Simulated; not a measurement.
# RbF3Cr, r2SCAN +U: a self-consistent calculation at fixed positions

Program: an electronic-structure code (development build), plane waves with its own PAW datasets. The cell is a known structure type with other elements put in, at an estimated volume. It was generated, and needn't be a real material.

## Input

Lengths are in Å, energies in eV and positions fractional. Keys for the starting density, mixing and convergence are left out.

```yaml
crystal:
  lattice:
    - [4.24615774, 0.0, 0.0]
    - [0.0, 4.24615774, 0.0]
    - [0.0, 0.0, 4.24615774]
  atoms:
    - { symbol: Rb, position: [0.0, 0.0, 0.0] }
    - { symbol: F, position: [0.0, 0.5, 0.5] }
    - { symbol: F, position: [0.5, 0.0, 0.5] }
    - { symbol: F, position: [0.5, 0.5, 0.0] }
    - { symbol: Cr, position: [0.5, 0.5, 0.5] }
kpoints:
  mp_grid: { grid: [4, 4, 4], shift: [0.0, 0.0, 0.0] }
magnetization:
  spin_polarized: false
scf:
  occupations: { method: tetrahedron }
  lower_state_search: "off"
hamiltonian:
  pseudopotentials: { kind: paw }
  xc: r2scan
  hubbard:
    projectors: all-electron-ortho-atomic
    sites: [{ species: Cr, l: d, u_eff: 5.18 }]
basis:
  ecutwfc: 500
```

## Result

- Free energy: -9088.3965 eV per cell, -1817.6793 eV per atom (its zero depends on the PAW datasets)
- Valence electrons: 44
- k-points at the start of the run: 10
- Spin: not polarised

Electrons near each atom are the smooth valence density's integral over a sphere (radii in Å: Rb 1.40, F 0.96, Cr 1.40). The spheres may overlap, only waves up to 11 Å⁻¹ are summed, and the values aren't ionic charges.

| Atom | Electrons |
|---|---|
| Rb 1 | 7.46 |
| F 2 | 6.73 |
| F 3 | 6.73 |
| F 4 | 6.73 |
| Cr 5 | 13.08 |

Eigenvalues of the Hubbard occupation matrices (for one spin):

- Cr 5 3d: 0.09 0.09 0.71 0.71 0.71

Long-wave Fourier components of the smooth valence density, as the integral over the cell of the density times exp(-iG·r), in electrons:

| h k l | d, Å | Re | Im |
|---|---|---|---|
| 0 0 1 | 4.246 | -11.5 | 0.00 |
| 0 1 0 | 4.246 | -11.5 | 0.00 |
| 1 0 0 | 4.246 | -11.5 | 0.00 |
| 0 1 1 | 3.002 | 7.97 | 0.00 |
| 0 1 -1 | 3.002 | 7.97 | 0.00 |
| 1 0 1 | 3.002 | 7.97 | 0.00 |
| 1 0 -1 | 3.002 | 7.97 | 0.00 |
| 1 1 0 | 3.002 | 7.97 | 0.00 |
| 1 -1 0 | 3.002 | 7.97 | 0.00 |
| 1 1 1 | 2.451 | 9.44 | 0.00 |
| 1 1 -1 | 2.451 | 9.44 | 0.00 |
| 1 -1 1 | 2.451 | 9.44 | 0.00 |
| 1 -1 -1 | 2.451 | 9.44 | 0.00 |
| 0 0 2 | 2.123 | 22.0 | 0.00 |

A later search on this cell and these settings reached a state 547 meV per atom lower, so the state above isn't the ground state. Spin polarisation was switched off, and a magnetic state may lie much lower.
